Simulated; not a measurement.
# LaBi, r2SCAN: a self-consistent calculation at fixed positions

Program: an electronic-structure code (development build), plane waves with its own PAW datasets. The cell is a known structure type with other elements put in, at an estimated volume. It was generated, and needn't be a real material.

## Input

Lengths are in Å, energies in eV and positions fractional. Keys for the starting density, mixing and convergence are left out.

```yaml
crystal:
  lattice:
    - [0.0, 3.29386, 3.29386]
    - [3.29386, 0.0, 3.29386]
    - [3.29386, 3.29386, 0.0]
  atoms:
    - { symbol: La, position: [0.0, 0.0, 0.0] }
    - { symbol: Bi, position: [0.5, 0.5, 0.5] }
kpoints:
  mp_grid: { grid: [5, 5, 5], shift: [0.0, 0.0, 0.0] }
magnetization:
  spin_polarized: false
scf:
  occupations: { method: fermi_dirac }
  lower_state_search: "off"
hamiltonian:
  pseudopotentials: { kind: paw }
  xc: r2scan
basis:
  ecutwfc: 500
```

## Result

- Free energy: -18678.3328 eV per cell, -9339.1664 eV per atom (its zero depends on the PAW datasets)
- Energy extrapolated to zero smearing: -18678.3265 eV per cell
- Valence electrons: 26
- k-points at the start of the run: 10
- Spin: not polarised

Electrons near each atom are the smooth valence density's integral over a sphere (radii in Å: La 1.40, Bi 1.40). The spheres may overlap, only waves up to 11 Å⁻¹ are summed, and the values aren't ionic charges.

| Atom | Electrons |
|---|---|
| La 1 | 8.14 |
| Bi 2 | 13.10 |

Long-wave Fourier components of the smooth valence density, as its integral over the cell times exp(-iG·r), in electrons:

| h k l | d, Å | Re | Im |
|---|---|---|---|
| 0 0 1 | 3.803 | -4.41 | 0.00 |
| 0 1 0 | 3.803 | -4.41 | 0.00 |
| 1 0 0 | 3.803 | -4.41 | 0.00 |
| 1 1 1 | 3.803 | -4.41 | 0.00 |
| 0 1 1 | 3.294 | 13.3 | 0.00 |
| 1 0 1 | 3.294 | 13.3 | 0.00 |
| 1 1 0 | 3.294 | 13.3 | 0.00 |
| 0 1 -1 | 2.329 | 7.92 | 0.00 |
| 1 0 -1 | 2.329 | 7.92 | 0.00 |
| 1 1 2 | 2.329 | 7.92 | 0.00 |
| 1 2 1 | 2.329 | 7.92 | 0.00 |
| 1 -1 0 | 2.329 | 7.92 | 0.00 |
| 2 1 1 | 2.329 | 7.92 | 0.00 |
| 0 1 2 | 1.986 | -2.78 | 0.00 |

This state isn't known to be the ground state.
